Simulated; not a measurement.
# Sn4Rh4Lu4, r2SCAN +U: a self-consistent calculation at fixed positions

Program: an electronic-structure code (development build), plane waves with its own PAW datasets. The cell is a known structure type with other elements put in, at an estimated volume. It was generated, and needn't be a real material.

## Input

Lengths are in Å, energies in eV and positions fractional. Keys for the starting density, mixing and convergence are left out.

```yaml
crystal:
  lattice:
    - [7.068901, 0.0, 0.0]
    - [0.0, 4.424359, 0.0]
    - [0.0, 0.0, 7.863312]
  atoms:
    - { symbol: Sn, position: [0.788, 0.25, 0.607] }
    - { symbol: Sn, position: [0.712, 0.75, 0.107] }
    - { symbol: Sn, position: [0.288, 0.25, 0.893] }
    - { symbol: Sn, position: [0.212, 0.75, 0.393] }
    - { symbol: Rh, position: [0.155, 0.25, 0.561] }
    - { symbol: Rh, position: [0.345, 0.75, 0.061] }
    - { symbol: Rh, position: [0.655, 0.25, 0.939] }
    - { symbol: Rh, position: [0.845, 0.75, 0.439] }
    - { symbol: Lu, position: [0.506, 0.25, 0.301] }
    - { symbol: Lu, position: [0.994, 0.75, 0.801] }
    - { symbol: Lu, position: [0.006, 0.25, 0.199] }
    - { symbol: Lu, position: [0.494, 0.75, 0.699] }
kpoints:
  mp_grid: { grid: [3, 4, 3], shift: [0.5, 0.5, 0.0] }
magnetization:
  spin_polarized: false
scf:
  occupations: { method: cold, width: 0.0144 }
  lower_state_search: "off"
hamiltonian:
  pseudopotentials: { kind: paw }
  xc: r2scan
  hubbard:
    projectors: all-electron-ortho-atomic
    sites: [{ species: Rh, l: d, u_eff: 2.83 }]
basis:
  ecutwfc: 500
```

## Result

- Free energy: -108793.6749 eV per cell, -9066.1396 eV per atom (its zero depends on the PAW datasets)
- Energy extrapolated to zero smearing: -108793.6746 eV per cell
- Valence electrons: 224
- k-points at the start of the run: 8
- Spin: not polarised

Electrons near each atom are the smooth valence density's integral over a sphere (radii in Å: Sn 1.40, Rh 1.40, Lu 1.40). The spheres may overlap, only waves up to 11 Å⁻¹ are summed, and the values aren't ionic charges.

| Atom | Electrons |
|---|---|
| Sn 1 | 12.57 |
| Sn 2 | 12.57 |
| Sn 3 | 12.57 |
| Sn 4 | 12.57 |
| Rh 5 | 16.46 |
| Rh 6 | 16.46 |
| Rh 7 | 16.46 |
| Rh 8 | 16.46 |
| Lu 9 | 22.80 |
| Lu 10 | 22.80 |
| Lu 11 | 22.80 |
| Lu 12 | 22.80 |

Eigenvalues of the Hubbard occupation matrices (for one spin):

- Rh 5 4d: 0.82 0.83 0.86 0.87 0.90
- Rh 6 4d: 0.82 0.83 0.86 0.87 0.90
- Rh 7 4d: 0.82 0.83 0.86 0.87 0.90
- Rh 8 4d: 0.82 0.83 0.86 0.87 0.90

Long-wave Fourier components of the smooth valence density, as its integral over the cell times exp(-iG·r), in electrons:

| h k l | d, Å | Re | Im |
|---|---|---|---|
| 1 0 1 | 5.257 | -11.7 | 0.00 |
| 1 0 -1 | 5.257 | -11.7 | 0.00 |
| 0 0 2 | 3.932 | -16.5 | 0.00 |
| 0 1 1 | 3.856 | -29.9 | 0.00 |
| 0 1 -1 | 3.856 | 29.9 | 0.00 |
| 2 0 0 | 3.534 | 23.4 | 0.00 |
| 1 0 2 | 3.436 | 5.35 | 0.00 |
| 1 0 -2 | 3.436 | -5.35 | 0.00 |
| 1 1 1 | 3.385 | 8.23 | 0.00 |
| 1 1 -1 | 3.385 | 8.23 | 0.00 |
| 1 -1 1 | 3.385 | -8.23 | 0.00 |
| 1 -1 -1 | 3.385 | -8.23 | 0.00 |
| 2 0 1 | 3.224 | 0.89 | 0.00 |
| 2 0 -1 | 3.224 | -0.89 | 0.00 |

This state isn't known to be the ground state.
